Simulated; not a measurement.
# Nd2Fe2Si4, r2SCAN: a self-consistent calculation at fixed positions

Program: an electronic-structure code (development build), plane waves with its own PAW datasets. The cell matches entry 1008442 of the Crystallography Open Database, at 1.046 times its volume per atom.

## Input

Lengths are in Å, energies in eV and positions fractional. Keys for the starting density, mixing and convergence are left out.

```yaml
crystal:
  lattice:
    - [2.07193221, 8.61866951, 0.0]
    - [2.07193221, -8.61866951, 0.0]
    - [0.0, 0.0, -4.0646823]
  atoms:
    - { symbol: Nd, position: [0.1028, 0.8972, 0.75] }
    - { symbol: Nd, position: [0.8972, 0.1028, 0.25] }
    - { symbol: Fe, position: [0.7527, 0.2473, 0.75] }
    - { symbol: Fe, position: [0.2473, 0.7527, 0.25] }
    - { symbol: Si, position: [0.4614, 0.5386, 0.75] }
    - { symbol: Si, position: [0.5386, 0.4614, 0.25] }
    - { symbol: Si, position: [0.3232, 0.6768, 0.75] }
    - { symbol: Si, position: [0.6768, 0.3232, 0.25] }
kpoints:
  mp_grid: { grid: [5, 5, 5], shift: [0.0, 0.0, 0.0] }
magnetization:
  spin_polarized: true
scf:
  occupations: { method: fermi_dirac }
hamiltonian:
  pseudopotentials: { kind: paw }
  xc: r2scan
basis:
  ecutwfc: 500
```

## Result

- Free energy: -26223.2735 eV per cell, -3277.9092 eV per atom (its zero depends on the PAW datasets)
- Energy extrapolated to zero smearing: -26223.1934 eV per cell
- Valence electrons: 76
- k-points at the start of the run: 63 (the crystal's symmetry wasn't imposed)
- Spin: collinear
- Total spin moment of the cell: about -1.3 μB

Electrons near each atom are the smooth valence density's integral over a sphere (radii in Å: Nd 1.40, Fe 1.40, Si 1.40). The spheres may overlap, only waves up to 11 Å⁻¹ are summed, and the values aren't ionic charges. The spin moments are the program's own, from other spheres that don't overlap.

| Atom | Electrons | Spin moment, μB |
|---|---|---|
| Nd 1 | 11.55 | -3.13 |
| Nd 2 | 11.55 | -3.13 |
| Fe 3 | 15.71 | 2.67 |
| Fe 4 | 15.71 | 2.67 |
| Si 5 | 3.54 | 0.01 |
| Si 6 | 3.54 | 0.01 |
| Si 7 | 3.69 | -0.04 |
| Si 8 | 3.69 | -0.04 |

Long-wave Fourier components of the smooth valence density, as its integral over the cell times exp(-iG·r), in electrons:

| h k l | d, Å | Re | Im |
|---|---|---|---|
| 1 -1 0 | 8.619 | -21.7 | 0.00 |
| 2 -2 0 | 4.309 | 12.3 | 0.00 |
| 0 1 0 | 4.029 | 8.99 | 0.00 |
| 1 0 0 | 4.029 | 8.99 | 0.00 |
| 1 -1 1 | 3.676 | 10.4 | 0.00 |
| 1 -1 -1 | 3.676 | -10.4 | 0.00 |
| 2 -1 0 | 3.361 | -5.83 | 0.00 |
| 1 -2 0 | 3.361 | -5.83 | 0.00 |
| 2 -2 1 | 2.957 | 8.57 | 0.00 |
| 2 -2 -1 | 2.957 | -8.57 | 0.00 |
| 3 -3 0 | 2.873 | -29.1 | 0.00 |
| 0 1 1 | 2.861 | 12.8 | 0.00 |
| 0 1 -1 | 2.861 | -12.8 | 0.00 |
| 1 0 1 | 2.861 | -12.8 | 0.00 |

This state isn't known to be the ground state. An open f shell has many self-consistent states, and a run often ends in a higher one.
